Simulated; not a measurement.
# B2Tl6P4, r2SCAN: a self-consistent calculation at fixed positions

Program: an electronic-structure code (development build), plane waves with its own PAW datasets. The cell is a known structure type with other elements put in, at an estimated volume, with no exact symmetry. It was generated, and needn't be a real material.

## Input

Lengths are in Å, energies in eV and positions fractional. Keys for the starting density, mixing and convergence are left out.

```yaml
crystal:
  lattice:
    - [4.28887741, 4.1194432, 0.0434842]
    - [4.50457645, -4.34224719, 0.03130599]
    - [2.97744666, -0.08883278, -7.97337604]
  atoms:
    - { symbol: B, position: [0.210031, 0.757576, 0.757768] }
    - { symbol: B, position: [0.796045, 0.25035, 0.214063] }
    - { symbol: Tl, position: [0.162836, 0.873358, 0.24532] }
    - { symbol: Tl, position: [0.830798, 0.1833, 0.734208] }
    - { symbol: P, position: [0.141627, 0.69427, 0.609902] }
    - { symbol: P, position: [0.33831, 0.924279, 0.852266] }
    - { symbol: P, position: [0.891217, 0.365082, 0.350566] }
    - { symbol: P, position: [0.665763, 0.091141, 0.133453] }
    - { symbol: Tl, position: [0.350436, 0.232342, 0.493785] }
    - { symbol: Tl, position: [0.769768, 0.646475, 0.020764] }
    - { symbol: Tl, position: [0.660469, 0.757452, 0.515778] }
    - { symbol: Tl, position: [0.270998, 0.296976, 0.964718] }
kpoints:
  mp_grid: { grid: [3, 3, 3], shift: [0.0, 0.5, 0.0] }
magnetization:
  spin_polarized: false
scf:
  occupations: { method: fermi_dirac }
  lower_state_search: "off"
hamiltonian:
  pseudopotentials: { kind: paw }
  xc: r2scan
basis:
  ecutwfc: 500
```

## Result

- Free energy: -72097.2488 eV per cell, -6008.1041 eV per atom (its zero depends on the PAW datasets)
- Energy extrapolated to zero smearing: -72097.2279 eV per cell
- Valence electrons: 104
- k-points at the start of the run: 14
- Spin: not polarised

Electrons near each atom are the smooth valence density's integral over a sphere (radii in Å: B 1.15, Tl 1.40, P 1.39). The spheres may overlap, only waves up to 11 Å⁻¹ are summed, and the values aren't ionic charges.

| Atom | Electrons |
|---|---|
| B 1 | 3.49 |
| B 2 | 3.41 |
| Tl 3 | 11.22 |
| Tl 4 | 11.18 |
| P 5 | 4.99 |
| P 6 | 4.72 |
| P 7 | 4.72 |
| P 8 | 4.83 |
| Tl 9 | 11.20 |
| Tl 10 | 11.21 |
| Tl 11 | 11.21 |
| Tl 12 | 11.26 |

Long-wave Fourier components of the smooth valence density, as its integral over the cell times exp(-iG·r), in electrons:

| h k l | d, Å | Re | Im |
|---|---|---|---|
| 0 0 1 | 7.998 | -0.81 | 1.26 |
| 0 1 0 | 6.049 | 7.00 | -3.41 |
| 1 0 0 | 5.774 | 1.46 | 0.06 |
| 0 1 1 | 5.546 | 2.09 | -3.42 |
| 1 0 1 | 5.316 | 3.15 | -2.10 |
| 0 1 -1 | 4.327 | -10.7 | -0.60 |
| 1 1 1 | 4.319 | -3.88 | -1.26 |
| 1 0 -1 | 4.231 | 7.73 | 1.97 |
| 1 -1 0 | 4.227 | 6.91 | -8.10 |
| 1 1 0 | 4.129 | -8.82 | -4.13 |
| 0 0 2 | 3.999 | 11.5 | -2.64 |
| 0 1 2 | 3.808 | -8.73 | -0.16 |
| 1 -1 -1 | 3.743 | 14.3 | -2.91 |
| 1 -1 1 | 3.732 | -11.3 | -5.07 |

This state isn't known to be the ground state.
